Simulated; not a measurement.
# O6Bi2Ag2, HSE06: a self-consistent calculation at fixed positions

Program: an electronic-structure code (development build), plane waves with its own PAW datasets. The cell is strained, with displaced atoms. It was generated, and needn't be a real material.

## Input

Lengths are in Å, energies in eV and positions fractional. Keys for the starting density, mixing and convergence are left out.

```yaml
crystal:
  lattice:
    - [5.622564, -0.052011, 0.042626]
    - [-2.856325, 4.864605, -0.081476]
    - [0.070627, -3.291896, 5.357559]
  atoms:
    - { symbol: O, position: [0.52441, 0.463372, 0.775061] }
    - { symbol: O, position: [0.290608, 0.838034, 0.775592] }
    - { symbol: O, position: [0.930233, 0.238596, 0.781991] }
    - { symbol: O, position: [0.460745, 0.512703, 0.222112] }
    - { symbol: O, position: [0.69041, 0.14761, 0.211438] }
    - { symbol: O, position: [0.0568, 0.756861, 0.219608] }
    - { symbol: Bi, position: [0.332806, 0.678119, 0.015912] }
    - { symbol: Bi, position: [0.667267, 0.32108, 0.981527] }
    - { symbol: Ag, position: [0.129799, 0.261409, 0.392718] }
    - { symbol: Ag, position: [0.874583, 0.74605, 0.600999] }
kpoints:
  mp_grid: { grid: [2, 3, 2], shift: [0, 0, 0] }
magnetization:
  spin_polarized: false
scf:
  occupations: { method: fermi_dirac }
hamiltonian:
  pseudopotentials: { kind: paw }
  xc: hse06
basis:
  ecutwfc: 420
```

## Result

The hybrid ran on the mesh above. Its free energy and density were then corrected to a 4×5×4 mesh, by adding the change that a PBE run showed between the two meshes.

- Free energy: -43380.8079 eV per cell, -4338.0808 eV per atom (its zero depends on the PAW datasets)
- Valence electrons: 104
- k-points at the start of the run: 8
- Spin: not polarised

Electrons near each atom are the smooth valence density's integral over a sphere (radii in Å: O 0.95, Bi 1.40, Ag 1.40). The spheres may overlap, only waves up to 11 Å⁻¹ are summed, and the values aren't ionic charges.

| Atom | Electrons |
|---|---|
| O 1 | 5.65 |
| O 2 | 5.67 |
| O 3 | 5.73 |
| O 4 | 5.64 |
| O 5 | 5.70 |
| O 6 | 5.72 |
| Bi 7 | 13.12 |
| Bi 8 | 13.20 |
| Ag 9 | 17.90 |
| Ag 10 | 17.90 |

Long-wave Fourier components of the smooth valence density, as its integral over the cell times exp(-iG·r), in electrons:

| h k l | d, Å | Re | Im |
|---|---|---|---|
| 0 0 1 | 5.316 | 3.13 | -0.22 |
| 0 1 -1 | 4.661 | 5.08 | -1.21 |
| 1 -1 0 | 4.650 | 5.55 | -0.30 |
| 1 0 0 | 4.616 | 7.20 | -0.60 |
| 1 -1 1 | 4.223 | -17.0 | -0.42 |
| 1 0 -1 | 4.125 | -15.7 | 0.27 |
| 0 1 0 | 4.091 | -13.9 | -0.49 |
| 0 1 -2 | 3.114 | -33.0 | 2.17 |
| 1 0 1 | 3.073 | -32.0 | 0.31 |
| 1 -1 -1 | 3.054 | -33.8 | 0.78 |
| 1 -2 1 | 2.819 | 27.4 | 1.77 |
| 2 -1 0 | 2.811 | 25.8 | -0.64 |
| 1 1 -1 | 2.775 | 26.8 | -2.08 |
| 1 -1 2 | 2.705 | -16.2 | 0.17 |

This state isn't known to be the ground state.
